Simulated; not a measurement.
# I2Cd2O8H2F, PBE: a self-consistent calculation at fixed positions

Program: an electronic-structure code (development build), plane waves with its own PAW datasets. The cell is a crystal's, with a point defect. It was generated, and needn't be a real material.

## Input

Lengths are in Å, energies in eV and positions fractional. Keys for the starting density, mixing and convergence are left out.

```yaml
crystal:
  lattice:
    - [4.920717, -0.133448, -0.046163]
    - [2.620711, -6.142613, -0.115709]
    - [0.0647, -0.104411, -6.700063]
  atoms:
    - { symbol: I, position: [0.770051, 0.393615, 0.640032] }
    - { symbol: I, position: [0.158751, 0.611181, 0.146142] }
    - { symbol: Cd, position: [0.45728, 8.0e-05, 0.894035] }
    - { symbol: Cd, position: [0.467278, 0.998986, 0.398483] }
    - { symbol: O, position: [0.702461, 0.112554, 0.645157] }
    - { symbol: O, position: [0.818056, 0.88475, 0.14608] }
    - { symbol: O, position: [0.040671, 0.315778, 0.432639] }
    - { symbol: O, position: [0.356056, 0.692922, 0.932096] }
    - { symbol: O, position: [0.570532, 0.315948, 0.428078] }
    - { symbol: O, position: [0.89004, 0.681111, 0.930447] }
    - { symbol: O, position: [0.206491, 0.172024, 0.147981] }
    - { symbol: O, position: [0.382195, 0.827924, 0.644519] }
    - { symbol: H, position: [0.042678, 0.331149, 0.137837] }
    - { symbol: H, position: [0.364747, 0.672704, 0.641923] }
    - { symbol: F, position: [0.005129, 0.761706, 0.537218] }
kpoints:
  mp_grid: { grid: [4, 3, 3], shift: [0.5, 0.0, 0.0] }
magnetization:
  spin_polarized: false
scf:
  occupations: { method: fermi_dirac }
  lower_state_search: "off"
hamiltonian:
  pseudopotentials: { kind: paw }
  xc: pbe
basis:
  ecutwfc: 420
```

## Result

- Free energy: -36891.0625 eV per cell, -2459.4042 eV per atom (its zero depends on the PAW datasets)
- Energy extrapolated to zero smearing: -36890.9321 eV per cell
- Valence electrons: 131
- k-points at the start of the run: 18
- Spin: not polarised

Electrons near each atom are the smooth valence density's integral over a sphere (radii in Å: I 1.40, Cd 1.40, O 0.95, H 0.66, F 0.96). The spheres may overlap, only waves up to 11 Å⁻¹ are summed, and the values aren't ionic charges.

| Atom | Electrons |
|---|---|
| I 1 | 15.48 |
| I 2 | 15.58 |
| Cd 3 | 18.75 |
| Cd 4 | 18.79 |
| O 5 | 5.51 |
| O 6 | 5.65 |
| O 7 | 5.69 |
| O 8 | 5.62 |
| O 9 | 5.57 |
| O 10 | 5.62 |
| O 11 | 5.76 |
| O 12 | 5.71 |
| H 13 | 0.92 |
| H 14 | 0.84 |
| F 15 | 6.60 |

Long-wave Fourier components of the smooth valence density, as its integral over the cell times exp(-iG·r), in electrons:

| h k l | d, Å | Re | Im |
|---|---|---|---|
| 0 0 1 | 6.697 | -7.45 | 1.49 |
| 0 1 0 | 6.067 | 18.0 | 7.33 |
| 1 1 0 | 4.642 | -23.9 | 0.70 |
| 0 1 1 | 4.565 | -0.23 | 19.8 |
| 1 0 0 | 4.474 | -17.1 | -5.37 |
| 0 1 -1 | 4.431 | -0.10 | 18.5 |
| 1 1 1 | 3.867 | 7.58 | 19.6 |
| 1 1 -1 | 3.765 | -25.7 | -1.71 |
| 1 0 1 | 3.729 | -12.7 | -25.7 |
| 1 0 -1 | 3.711 | 19.7 | -5.91 |
| 0 0 2 | 3.348 | 15.1 | -0.78 |
| 1 2 0 | 3.208 | -51.2 | -3.63 |
| 1 -1 0 | 3.045 | -44.4 | -10.7 |
| 0 2 0 | 3.034 | 9.10 | 1.07 |

This state isn't known to be the ground state.
